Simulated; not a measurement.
# CuF4, HSE06: a self-consistent calculation at fixed positions

Program: an electronic-structure code (development build), plane waves with its own PAW datasets. The cell is a known structure type with other elements put in, at an estimated volume. It was generated, and needn't be a real material.

## Input

Lengths are in Å, energies in eV and positions fractional. Keys for the starting density, mixing and convergence are left out.

```yaml
crystal:
  lattice:
    - [0.0, 3.741469, 0.0]
    - [3.741469, 0.0, 0.0]
    - [1.870734, 1.870734, -3.662944]
  atoms:
    - { symbol: Cu, position: [0.0, 0.0, 0.0], spin: 1.0 }
    - { symbol: F, position: [0.237, 0.237, 0.526] }
    - { symbol: F, position: [0.763, 0.763, 0.474] }
    - { symbol: F, position: [0.5, 0.0, 0.0] }
    - { symbol: F, position: [0.0, 0.5, 0.0] }
kpoints:
  mp_grid: { grid: [3, 3, 3], shift: [0, 0, 0] }
magnetization:
  spin_polarized: true
scf:
  occupations: { method: fermi_dirac, width: 0.0529 }
hamiltonian:
  pseudopotentials: { kind: paw }
  xc: hse06
basis:
  ecutwfc: 420
```

## Result

The hybrid ran on the mesh above. Its free energy and density were then corrected to a 5×5×5 mesh, by adding the change that a PBE run showed between the two meshes.

- Free energy: -9848.7386 eV per cell, -1969.7477 eV per atom (its zero depends on the PAW datasets)
- Valence electrons: 47
- Spin: collinear
- Total spin moment of the cell: about -0.5 μB

Electrons near each atom are the smooth valence density's integral over a sphere (radii in Å: Cu 1.40, F 0.96). The spheres may overlap, only waves up to 11 Å⁻¹ are summed, and the values aren't ionic charges. The spin moments are the program's own, from other spheres that don't overlap.

| Atom | Electrons | Spin moment, μB |
|---|---|---|
| Cu 1 | 20.31 | 0.01 |
| F 2 | 6.64 | -0.06 |
| F 3 | 6.64 | -0.06 |
| F 4 | 6.69 | 0.00 |
| F 5 | 6.69 | 0.00 |

Long-wave Fourier components of the smooth valence density, as its integral over the cell times exp(-iG·r), in electrons:

| h k l | d, Å | Re | Im |
|---|---|---|---|
| 0 0 1 | 3.663 | 15.3 | 0.00 |
| 0 1 0 | 3.332 | 15.7 | 0.00 |
| 0 1 1 | 3.332 | 15.7 | 0.00 |
| 1 0 0 | 3.332 | 15.7 | 0.00 |
| 1 0 1 | 3.332 | 15.7 | 0.00 |
| 1 1 1 | 2.646 | 13.2 | 0.00 |
| 1 -1 0 | 2.646 | 13.3 | 0.00 |
| 1 1 2 | 2.145 | -5.02 | 0.00 |
| 1 1 0 | 2.145 | -5.02 | 0.00 |
| 1 -1 1 | 2.145 | -5.04 | 0.00 |
| 1 -1 -1 | 2.145 | -5.04 | 0.00 |
| 0 1 2 | 2.045 | 9.38 | 0.00 |
| 0 1 -1 | 2.045 | 9.38 | 0.00 |
| 1 0 2 | 2.045 | 9.38 | 0.00 |

This state isn't known to be the ground state.
